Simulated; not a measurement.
# BaTl2Mg2, a composed functional: a self-consistent calculation at fixed positions

Program: an electronic-structure code (development build), plane waves with its own PAW datasets. The cell is a known structure type with other elements put in, at an estimated volume. It was generated, and needn't be a real material.

## Input

Lengths are in Å, energies in eV and positions fractional. Keys for the starting density, mixing and convergence are left out.

```yaml
crystal:
  lattice:
    - [4.44856, 0.0, 0.0]
    - [-2.22428, 3.852568, 0.0]
    - [0.0, 0.0, 7.296612]
  atoms:
    - { symbol: Ba, position: [0.0, 0.0, 0.0] }
    - { symbol: Tl, position: [0.3333, 0.6667, 0.6225] }
    - { symbol: Tl, position: [0.6667, 0.3333, 0.3775] }
    - { symbol: Mg, position: [0.3333, 0.6667, 0.2529] }
    - { symbol: Mg, position: [0.6667, 0.3333, 0.7471] }
kpoints:
  mp_grid: { grid: [3, 3, 2], shift: [0, 0, 0] }
magnetization:
  spin_polarized: false
scf:
  occupations: { method: cold, width: 0.1036 }
hamiltonian:
  pseudopotentials: { kind: paw }
  xc: { preset: r2scan0, exx: 0.338 }
basis:
  ecutwfc: 500
```

## Result

The hybrid ran on the mesh above. Its free energy and density were then corrected to a 5×5×3 mesh, by adding the change that an r2SCAN run showed between the two meshes.

- Free energy: -32725.0264 eV per cell, -6545.0053 eV per atom (its zero depends on the PAW datasets)
- Valence electrons: 56
- k-points at the start of the run: 8
- Spin: not polarised

Electrons near each atom are the smooth valence density's integral over a sphere (radii in Å: Ba 1.40, Tl 1.40, Mg 1.40). The spheres may overlap, only waves up to 11 Å⁻¹ are summed, and the values aren't ionic charges.

| Atom | Electrons |
|---|---|
| Ba 1 | 7.48 |
| Tl 2 | 11.52 |
| Tl 3 | 11.52 |
| Mg 4 | 9.21 |
| Mg 5 | 9.21 |

Long-wave Fourier components of the smooth valence density, as its integral over the cell times exp(-iG·r), in electrons:

| h k l | d, Å | Re | Im |
|---|---|---|---|
| 0 0 1 | 7.297 | -8.83 | 0.00 |
| 1 0 0 | 3.853 | -11.7 | 0.00 |
| 0 1 0 | 3.853 | -11.7 | 0.00 |
| 1 -1 0 | 3.853 | -11.7 | 0.00 |
| 0 0 2 | 3.648 | -10.1 | 0.00 |
| 1 0 1 | 3.407 | 6.44 | 0.00 |
| 1 0 -1 | 3.407 | 13.3 | 0.00 |
| 0 1 1 | 3.407 | 13.3 | 0.00 |
| 0 1 -1 | 3.407 | 6.44 | 0.00 |
| 1 -1 1 | 3.407 | 13.3 | 0.00 |
| 1 -1 -1 | 3.407 | 6.45 | 0.00 |
| 0 1 2 | 2.649 | 19.0 | 0.00 |
| 0 1 -2 | 2.649 | -0.62 | 0.00 |
| 1 0 2 | 2.649 | -0.62 | 0.00 |

This state isn't known to be the ground state.
